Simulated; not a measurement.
# EuYS2, revPBE: a self-consistent calculation at fixed positions

Program: an electronic-structure code (development build), plane waves with its own PAW datasets. The cell is a known structure type with other elements put in, at an estimated volume. It was generated, and needn't be a real material.

## Input

Lengths are in Å, energies in eV and positions fractional. Keys for the starting density, mixing and convergence are left out.

```yaml
crystal:
  lattice:
    - [3.952878, 0.0, 0.0]
    - [-1.976439, 3.423294, 0.0]
    - [-1.976439, 1.141098, 7.015974]
  atoms:
    - { symbol: Eu, position: [0.5, 0.5, 0.5] }
    - { symbol: "Y", position: [0.0, 0.0, 0.0] }
    - { symbol: S, position: [0.23536, 0.76464, 0.70608] }
    - { symbol: S, position: [0.76464, 0.23536, 0.29392] }
kpoints:
  mp_grid: { grid: [5, 5, 3], shift: [0.5, 0.5, 0.0] }
magnetization:
  spin_polarized: false
scf:
  occupations: { method: fermi_dirac, width: 0.0678 }
  lower_state_search: "off"
hamiltonian:
  pseudopotentials: { kind: paw }
  xc: revpbe
basis:
  ecutwfc: 420
```

## Result

- Free energy: -14437.3201 eV per cell, -3609.3300 eV per atom (its zero depends on the PAW datasets)
- Energy extrapolated to zero smearing: -14437.1025 eV per cell
- Valence electrons: 40
- k-points at the start of the run: 24
- Spin: not polarised

Electrons near each atom are the smooth valence density's integral over a sphere (radii in Å: Eu 1.40, Y 1.40, S 1.32). The spheres may overlap, only waves up to 11 Å⁻¹ are summed, and the values aren't ionic charges.

| Atom | Electrons |
|---|---|
| Eu 1 | 14.93 |
| Y 2 | 8.72 |
| S 3 | 5.43 |
| S 4 | 5.43 |

Long-wave Fourier components of the smooth valence density, as its integral over the cell times exp(-iG·r), in electrons:

| h k l | d, Å | Re | Im |
|---|---|---|---|
| 0 0 1 | 7.016 | -8.57 | 0.00 |
| 0 0 2 | 3.508 | 11.4 | 0.00 |
| 1 0 0 | 3.379 | -4.20 | 0.00 |
| 0 1 0 | 3.379 | -4.20 | 0.00 |
| 1 -1 -1 | 3.379 | -4.20 | 0.00 |
| 1 0 -1 | 3.255 | 10.0 | 0.00 |
| 0 1 1 | 3.255 | 10.0 | 0.00 |
| 1 -1 0 | 3.255 | 10.0 | 0.00 |
| 1 0 1 | 2.869 | 18.8 | 0.00 |
| 0 1 -1 | 2.869 | 18.8 | 0.00 |
| 1 -1 -2 | 2.869 | 18.8 | 0.00 |
| 0 1 2 | 2.656 | -2.20 | 0.00 |
| 1 0 -2 | 2.656 | -2.20 | 0.00 |
| 1 -1 1 | 2.656 | -2.20 | 0.00 |

This state isn't known to be the ground state.
